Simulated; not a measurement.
# Rh4Sr2B4, a composed functional: a self-consistent calculation at fixed positions

Program: an electronic-structure code (development build), plane waves with its own PAW datasets. The cell matches entry 7209441 of the Crystallography Open Database, at 1.024 times its volume per atom.

## Input

Lengths are in Å, energies in eV and positions fractional. Keys for the starting density, mixing and convergence are left out.

```yaml
crystal:
  lattice:
    - [0.0, 4.73686, 3.018306]
    - [0.0, -4.73686, 3.018306]
    - [5.37842, 0.0, -3.018306]
  atoms:
    - { symbol: Rh, position: [0.3699, 0.3699, 0.7398] }
    - { symbol: Rh, position: [0.6301, 0.6301, 0.2602] }
    - { symbol: Rh, position: [0.3801, 0.8801, 0.7602] }
    - { symbol: Rh, position: [0.1199, 0.6199, 0.2398] }
    - { symbol: Sr, position: [0.0, 0.0, 0.0] }
    - { symbol: Sr, position: [0.75, 0.25, 0.5] }
    - { symbol: B, position: [0.328, 0.672, 0.0] }
    - { symbol: B, position: [0.672, 0.328, 0.0] }
    - { symbol: B, position: [0.422, 0.578, 0.5] }
    - { symbol: B, position: [0.078, 0.922, 0.5] }
kpoints:
  mp_grid: { grid: [2, 2, 2], shift: [0, 0, 0] }
magnetization:
  spin_polarized: false
scf:
  occupations: { method: fermi_dirac }
hamiltonian:
  pseudopotentials: { kind: paw }
  xc:
    exchange: pbe
    correlation: pbe
    exx: { coeff: 0.151, omega: 0.311 }
basis:
  ecutwfc: 420
```

## Result

The hybrid ran on the mesh above. Its free energy and density were then corrected to a 4×4×4 mesh, by adding the change that a PBE run showed between the two meshes.

- Free energy: -33337.5359 eV per cell, -3333.7536 eV per atom (its zero depends on the PAW datasets)
- Valence electrons: 100
- k-points at the start of the run: 5
- Spin: not polarised

Electrons near each atom are the smooth valence density's integral over a sphere (radii in Å: Rh 1.40, Sr 1.40, B 1.15). The spheres may overlap, only waves up to 11 Å⁻¹ are summed, and the values aren't ionic charges.

| Atom | Electrons |
|---|---|
| Rh 1 | 16.67 |
| Rh 2 | 16.67 |
| Rh 3 | 16.67 |
| Rh 4 | 16.67 |
| Sr 5 | 8.08 |
| Sr 6 | 8.08 |
| B 7 | 2.92 |
| B 8 | 2.92 |
| B 9 | 2.92 |
| B 10 | 2.92 |

Long-wave Fourier components of the smooth valence density, as its integral over the cell times exp(-iG·r), in electrons:

| h k l | d, Å | Re | Im |
|---|---|---|---|
| 0 1 0 | 4.602 | -14.1 | 14.1 |
| 0 1 -1 | 4.602 | -14.1 | -14.1 |
| 1 0 0 | 4.602 | -14.1 | -14.1 |
| 1 0 -1 | 4.602 | -14.1 | 14.1 |
| 1 -1 1 | 3.555 | 4.04 | 0.00 |
| 1 -1 -1 | 3.555 | 4.04 | 0.00 |
| 0 1 1 | 2.932 | 19.5 | 19.5 |
| 0 1 -2 | 2.932 | 19.5 | -19.5 |
| 1 0 1 | 2.932 | 19.5 | -19.5 |
| 1 0 -2 | 2.932 | 19.5 | 19.5 |
| 1 -2 0 | 2.708 | -7.09 | 7.09 |
| 1 -2 1 | 2.708 | -7.09 | -7.09 |
| 2 -1 0 | 2.708 | -7.09 | 7.09 |
| 2 -1 -1 | 2.708 | -7.09 | -7.09 |

This state isn't known to be the ground state.
